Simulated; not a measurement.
# NiFe, LDA: a self-consistent calculation at fixed positions

Program: an electronic-structure code (development build), plane waves with its own PAW datasets. The cell is a known structure type with other elements put in, at an estimated volume. It was generated, and needn't be a real material.

## Input

Lengths are in Å, energies in eV and positions fractional. Keys for the starting density, mixing and convergence are left out.

```yaml
crystal:
  lattice:
    - [2.54758347, 0.0, 0.0]
    - [0.0, 2.54758347, 0.0]
    - [0.0, 0.0, 3.6028271]
  atoms:
    - { symbol: Ni, position: [0.0, 0.0, 0.0], spin: 1.59, spin_axis: [0.11225, -0.21582, 0.96996] }
    - { symbol: Fe, position: [0.5, 0.5, 0.5], spin: 3.18, spin_axis: [-0.90283, 0.2382, -0.358] }
kpoints:
  mp_grid: { grid: [7, 7, 5], shift: [0.0, 0.0, 0.5] }
magnetization:
  noncollinear: true
  spin_orbit: false
scf:
  occupations: { method: gaussian, width: 0.0365 }
hamiltonian:
  pseudopotentials: { kind: paw }
  xc: lda
basis:
  ecutwfc: 420
```

## Result

The moments were held by a constraint that the input above leaves out: spin_locking {"lock_directions": true}.

- Free energy: -10193.0094 eV per cell, -5096.5047 eV per atom (its zero depends on the PAW datasets)
- Energy extrapolated to zero smearing: -10193.0081 eV per cell
- Valence electrons: 34
- k-points at the start of the run: 30
- Spin: spinor wavefunctions
- Total spin moment of the cell: about (-2.4, 0.6, -0.9) μB

Electrons near each atom are the smooth valence density's integral over a sphere (radii in Å: Ni 1.38, Fe 1.40). The spheres may overlap, only waves up to 11 Å⁻¹ are summed, and the values aren't ionic charges. The spin moments are the program's own, under a smooth weight round each atom that overlaps its neighbours', so an atom can show some of a neighbour's spin and they needn't add up to the total.

| Atom | Electrons | Spin moment (x, y, z), μB |
|---|---|---|
| Ni 1 | 17.86 | -0.04, 0.01, -0.02 |
| Fe 2 | 15.80 | -2.28, 0.60, -0.90 |

Long-wave Fourier components of the smooth valence density, as its integral over the cell times exp(-iG·r), in electrons:

| h k l | d, Å | Re | Im |
|---|---|---|---|
| 0 0 1 | 3.603 | 2.18 | 0.00 |
| 0 1 0 | 2.548 | 2.20 | 0.00 |
| 1 0 0 | 2.548 | 2.20 | 0.00 |
| 0 1 1 | 2.080 | 19.4 | 0.00 |
| 0 1 -1 | 2.080 | 19.4 | 0.00 |
| 1 0 1 | 2.080 | 19.4 | 0.00 |
| 1 0 -1 | 2.080 | 19.4 | 0.00 |
| 0 0 2 | 1.801 | 17.0 | 0.00 |
| 1 1 0 | 1.801 | 17.0 | 0.00 |
| 1 -1 0 | 1.801 | 17.0 | 0.00 |
| 1 1 1 | 1.611 | 1.94 | 0.00 |
| 1 1 -1 | 1.611 | 1.94 | 0.00 |
| 1 -1 1 | 1.611 | 1.94 | 0.00 |
| 1 -1 -1 | 1.611 | 1.94 | 0.00 |
